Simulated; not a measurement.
# Er4S3, PBE: a self-consistent calculation at fixed positions

Program: an electronic-structure code (development build), plane waves with its own PAW datasets. The cell is a crystal's, with a point defect. It was generated, and needn't be a real material.

## Input

Lengths are in Å, energies in eV and positions fractional. Keys for the starting density, mixing and convergence are left out.

```yaml
crystal:
  lattice:
    - [-2.708435, 2.677958, 5.344915]
    - [2.617483, -2.595644, 5.258282]
    - [2.649775, 2.623617, -0.002159]
  atoms:
    - { symbol: Er, position: [0.020002, 0.99398, 0.93229] }
    - { symbol: Er, position: [0.015511, 0.485451, 0.469317] }
    - { symbol: Er, position: [0.496911, 0.009403, 0.471916] }
    - { symbol: Er, position: [0.480311, 0.520647, 0.003013] }
    - { symbol: S, position: [0.206079, 0.26869, 0.04273] }
    - { symbol: S, position: [0.242047, 0.744177, 0.50843] }
    - { symbol: S, position: [0.761866, 0.719338, 0.025399] }
kpoints:
  mp_grid: { grid: [3, 3, 5], shift: [0.0, 0.5, 0.0] }
magnetization:
  spin_polarized: false
scf:
  occupations: { method: fermi_dirac }
  lower_state_search: "off"
hamiltonian:
  pseudopotentials: { kind: paw }
  xc: pbe
basis:
  ecutwfc: 420
```

## Result

- Free energy: -51060.5476 eV per cell, -7294.3639 eV per atom (its zero depends on the PAW datasets)
- Energy extrapolated to zero smearing: -51059.5493 eV per cell
- Valence electrons: 106
- k-points at the start of the run: 23
- Spin: not polarised

Electrons near each atom are the smooth valence density's integral over a sphere (radii in Å: Er 1.40, S 1.32). The spheres may overlap, only waves up to 11 Å⁻¹ are summed, and the values aren't ionic charges.

| Atom | Electrons |
|---|---|
| Er 1 | 20.26 |
| Er 2 | 20.53 |
| Er 3 | 20.11 |
| Er 4 | 20.22 |
| S 5 | 5.84 |
| S 6 | 5.76 |
| S 7 | 5.60 |

Long-wave Fourier components of the smooth valence density, as its integral over the cell times exp(-iG·r), in electrons:

| h k l | d, Å | Re | Im |
|---|---|---|---|
| 1 0 0 | 6.187 | 1.93 | -12.0 |
| 0 1 0 | 6.053 | -1.56 | 5.21 |
| 1 1 0 | 5.301 | -4.66 | -1.79 |
| 1 -1 0 | 3.747 | 2.71 | 3.66 |
| 0 0 1 | 3.729 | 2.51 | -0.96 |
| 2 1 0 | 3.225 | -0.96 | -6.94 |
| 1 0 -1 | 3.206 | -0.68 | -4.79 |
| 0 1 1 | 3.185 | -3.22 | 8.84 |
| 1 0 1 | 3.181 | -0.08 | 7.20 |
| 1 2 0 | 3.168 | 0.62 | 7.03 |
| 0 1 -1 | 3.164 | -0.92 | -5.05 |
| 2 0 0 | 3.093 | 50.1 | -3.78 |
| 1 1 -1 | 3.051 | 48.5 | -15.5 |
| 1 1 1 | 3.048 | 49.4 | 9.62 |

This state isn't known to be the ground state.
